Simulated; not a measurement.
# Tb2Si2Sm2, PBE: a self-consistent calculation at fixed positions

Program: an electronic-structure code (development build), plane waves with its own PAW datasets. The cell is a known structure type with other elements put in, at an estimated volume. It was generated, and needn't be a real material.

## Input

Lengths are in Å, energies in eV and positions fractional. Keys for the starting density, mixing and convergence are left out.

```yaml
crystal:
  lattice:
    - [0.0, 4.489502, 0.0]
    - [4.489502, 0.0, 0.0]
    - [2.244751, 2.244751, -8.208773]
  atoms:
    - { symbol: Tb, position: [0.5, 0.0, 0.0] }
    - { symbol: Tb, position: [0.0, 0.5, 0.0] }
    - { symbol: Si, position: [0.12, 0.12, 0.76] }
    - { symbol: Si, position: [0.88, 0.88, 0.24] }
    - { symbol: Sm, position: [0.3249, 0.3249, 0.3502] }
    - { symbol: Sm, position: [0.6751, 0.6751, 0.6498] }
kpoints:
  mp_grid: { grid: [4, 4, 3], shift: [0.5, 0.5, 0.5] }
magnetization:
  spin_polarized: false
scf:
  occupations: { method: cold, width: 0.1426 }
  lower_state_search: "off"
hamiltonian:
  pseudopotentials: { kind: paw }
  xc: pbe
basis:
  ecutwfc: 420
```

## Result

- Free energy: -37630.3329 eV per cell, -6271.7222 eV per atom (its zero depends on the PAW datasets)
- Energy extrapolated to zero smearing: -37630.2692 eV per cell
- Valence electrons: 78
- k-points at the start of the run: 16
- Spin: not polarised

Electrons near each atom are the smooth valence density's integral over a sphere (radii in Å: Tb 1.40, Si 1.40, Sm 1.40). The spheres may overlap, only waves up to 11 Å⁻¹ are summed, and the values aren't ionic charges.

| Atom | Electrons |
|---|---|
| Tb 1 | 17.01 |
| Tb 2 | 17.01 |
| Si 3 | 3.21 |
| Si 4 | 3.21 |
| Sm 5 | 13.60 |
| Sm 6 | 13.60 |

Long-wave Fourier components of the smooth valence density, as its integral over the cell times exp(-iG·r), in electrons:

| h k l | d, Å | Re | Im |
|---|---|---|---|
| 0 0 1 | 8.209 | 18.5 | 0.00 |
| 0 1 0 | 4.330 | -7.04 | 0.00 |
| 0 1 1 | 4.330 | -7.04 | 0.00 |
| 1 0 0 | 4.330 | -7.04 | 0.00 |
| 1 0 1 | 4.330 | -7.04 | 0.00 |
| 0 0 2 | 4.104 | 17.2 | 0.00 |
| 0 1 2 | 3.471 | 17.4 | 0.00 |
| 0 1 -1 | 3.471 | 17.4 | 0.00 |
| 1 0 2 | 3.471 | 17.4 | 0.00 |
| 1 0 -1 | 3.471 | 17.4 | 0.00 |
| 1 1 1 | 3.175 | -3.46 | 0.00 |
| 1 -1 0 | 3.175 | -3.46 | 0.00 |
| 1 1 0 | 2.961 | -32.9 | 0.00 |
| 1 1 2 | 2.961 | -32.9 | 0.00 |

This state isn't known to be the ground state.
